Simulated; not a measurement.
# Zr4As8, LDA: a self-consistent calculation at fixed positions

Program: an electronic-structure code (development build), plane waves with its own PAW datasets. The cell is disordered. It was generated, and needn't be a real material.

## Input

Lengths are in Å, energies in eV and positions fractional. Keys for the starting density, mixing and convergence are left out.

```yaml
crystal:
  lattice:
    - [5.725631, -0.258595, 0.889676]
    - [0.059558, 6.625355, -0.097304]
    - [-0.69011, -0.63161, 6.472178]
  atoms:
    - { symbol: Zr, position: [0.311328, 0.010996, 0.873975] }
    - { symbol: Zr, position: [0.070547, 0.326932, 0.224074] }
    - { symbol: Zr, position: [0.797151, 0.872509, 0.018982] }
    - { symbol: Zr, position: [0.60483, 0.67893, 0.582759] }
    - { symbol: As, position: [0.568704, 0.24725, 0.5936] }
    - { symbol: As, position: [0.096643, 0.687128, 0.614475] }
    - { symbol: As, position: [0.285947, 0.46823, 0.843416] }
    - { symbol: As, position: [0.597079, 0.297482, 0.115694] }
    - { symbol: As, position: [0.850881, 0.457501, 0.85024] }
    - { symbol: As, position: [0.138954, 0.906147, 0.323428] }
    - { symbol: As, position: [0.418818, 0.639797, 0.181753] }
    - { symbol: As, position: [0.994305, 0.161528, 0.609743] }
kpoints:
  mp_grid: { grid: [3, 3, 3], shift: [0.0, 0.5, 0.0] }
magnetization:
  spin_polarized: false
scf:
  occupations: { method: fermi_dirac }
  lower_state_search: "off"
hamiltonian:
  pseudopotentials: { kind: paw }
  xc: lda
basis:
  ecutwfc: 420
```

## Result

- Free energy: -54499.6365 eV per cell, -4541.6364 eV per atom (its zero depends on the PAW datasets)
- Energy extrapolated to zero smearing: -54499.4914 eV per cell
- Valence electrons: 168
- k-points at the start of the run: 14
- Spin: not polarised

Electrons near each atom are the smooth valence density's integral over a sphere (radii in Å: Zr 1.40, As 1.40). The spheres may overlap, only waves up to 11 Å⁻¹ are summed, and the values aren't ionic charges.

| Atom | Electrons |
|---|---|
| Zr 1 | 10.02 |
| Zr 2 | 9.91 |
| Zr 3 | 9.93 |
| Zr 4 | 9.97 |
| As 5 | 14.03 |
| As 6 | 14.25 |
| As 7 | 14.27 |
| As 8 | 14.18 |
| As 9 | 14.37 |
| As 10 | 14.18 |
| As 11 | 14.27 |
| As 12 | 14.19 |

Long-wave Fourier components of the smooth valence density, as its integral over the cell times exp(-iG·r), in electrons:

| h k l | d, Å | Re | Im |
|---|---|---|---|
| 0 1 0 | 6.581 | -17.5 | -7.16 |
| 0 0 1 | 6.491 | 3.30 | 14.9 |
| 1 0 0 | 5.789 | 3.29 | -10.8 |
| 0 1 -1 | 4.899 | -18.9 | 7.11 |
| 1 0 1 | 4.427 | -18.6 | 12.2 |
| 1 -1 0 | 4.418 | -2.28 | -7.36 |
| 0 1 1 | 4.386 | -3.92 | -14.2 |
| 1 1 0 | 4.279 | 26.8 | 0.17 |
| 1 0 -1 | 4.221 | -7.83 | -3.61 |
| 1 -1 1 | 3.856 | 5.66 | -2.87 |
| 1 1 -1 | 3.633 | -6.66 | 19.4 |
| 1 1 1 | 3.514 | -16.6 | -14.7 |
| 1 -1 -1 | 3.478 | -2.59 | 13.4 |
| 0 2 0 | 3.291 | -12.2 | 3.12 |

This state isn't known to be the ground state.
